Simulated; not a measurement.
# Ti4Zr6Ga6, PBE: a self-consistent calculation at fixed positions

Program: an electronic-structure code (development build), plane waves with its own PAW datasets. The cell is strained, with displaced atoms. It was generated, and needn't be a real material.

## Input

Lengths are in Å, energies in eV and positions fractional. Keys for the starting density, mixing and convergence are left out.

```yaml
crystal:
  lattice:
    - [8.208799, 0.0235, 0.010844]
    - [-4.084048, 7.004707, 0.00072]
    - [0.007542, 0.004933, 5.669911]
  atoms:
    - { symbol: Ti, position: [0.343348, 0.6832, 0.012894], spin: 1.0 }
    - { symbol: Ti, position: [0.67887, 0.330681, 0.50876], spin: 1.0 }
    - { symbol: Ti, position: [0.662229, 0.328182, 0.971774], spin: 1.0 }
    - { symbol: Ti, position: [0.340451, 0.678209, 0.504563], spin: -1.0 }
    - { symbol: Zr, position: [0.249164, 0.991219, 0.232584] }
    - { symbol: Zr, position: [0.221969, 0.23531, 0.758621] }
    - { symbol: Zr, position: [0.000837, 0.238011, 0.257508] }
    - { symbol: Zr, position: [0.764112, 0.009765, 0.725491] }
    - { symbol: Zr, position: [0.76877, 0.756813, 0.283114] }
    - { symbol: Zr, position: [0.022609, 0.772543, 0.762399] }
    - { symbol: Ga, position: [0.60414, 0.005142, 0.257956] }
    - { symbol: Ga, position: [0.60141, 0.603925, 0.773152] }
    - { symbol: Ga, position: [0.998567, 0.599799, 0.252385] }
    - { symbol: Ga, position: [0.377394, 0.984788, 0.754709] }
    - { symbol: Ga, position: [0.40254, 0.398938, 0.245285] }
    - { symbol: Ga, position: [0.986192, 0.377861, 0.755437] }
kpoints:
  mp_grid: { grid: [3, 3, 3], shift: [0.0, 0.5, 0.0] }
magnetization:
  spin_polarized: true
scf:
  occupations: { method: gaussian, width: 0.0129 }
hamiltonian:
  pseudopotentials: { kind: paw }
  xc: pbe
basis:
  ecutwfc: 420
```

## Result

- Free energy: -57806.2830 eV per cell, -3612.8927 eV per atom (its zero depends on the PAW datasets)
- Energy extrapolated to zero smearing: -57806.2823 eV per cell
- Valence electrons: 198
- k-points at the start of the run: 14
- Spin: collinear
- Total spin moment of the cell: about 0.4 μB

Electrons near each atom are the smooth valence density's integral over a sphere (radii in Å: Ti 1.40, Zr 1.40, Ga 1.40). The spheres may overlap, only waves up to 11 Å⁻¹ are summed, and the values aren't ionic charges. The spin moments are the program's own, from other spheres that don't overlap.

| Atom | Electrons | Spin moment, μB |
|---|---|---|
| Ti 1 | 10.70 | -0.41 |
| Ti 2 | 10.73 | 0.54 |
| Ti 3 | 10.71 | 0.47 |
| Ti 4 | 10.69 | -0.47 |
| Zr 5 | 9.90 | 0.03 |
| Zr 6 | 9.89 | -0.01 |
| Zr 7 | 9.87 | -0.01 |
| Zr 8 | 9.95 | 0.00 |
| Zr 9 | 9.86 | 0.04 |
| Zr 10 | 9.95 | 0.00 |
| Ga 11 | 12.24 | 0.00 |
| Ga 12 | 12.13 | 0.00 |
| Ga 13 | 12.21 | 0.00 |
| Ga 14 | 12.34 | 0.00 |
| Ga 15 | 12.13 | 0.01 |
| Ga 16 | 12.28 | 0.00 |

Long-wave Fourier components of the smooth valence density, as its integral over the cell times exp(-iG·r), in electrons:

| h k l | d, Å | Re | Im |
|---|---|---|---|
| 1 0 0 | 7.103 | -11.2 | -0.30 |
| 1 -1 0 | 7.068 | -16.0 | 0.09 |
| 0 1 0 | 7.016 | -8.75 | 0.15 |
| 0 0 1 | 5.670 | 0.24 | 1.87 |
| 1 0 1 | 4.438 | -2.68 | -3.43 |
| 1 -1 1 | 4.426 | 1.65 | -3.91 |
| 1 0 -1 | 4.425 | -1.36 | -6.07 |
| 1 -1 -1 | 4.420 | 0.77 | -3.50 |
| 0 1 1 | 4.414 | 1.07 | 0.86 |
| 0 1 -1 | 4.406 | -4.54 | -1.65 |
| 2 -1 0 | 4.104 | -7.20 | -0.02 |
| 1 1 0 | 4.074 | 0.38 | -7.11 |
| 1 -2 0 | 4.054 | -11.1 | 0.64 |
| 2 0 0 | 3.552 | -0.41 | 1.68 |

This state isn't known to be the ground state.
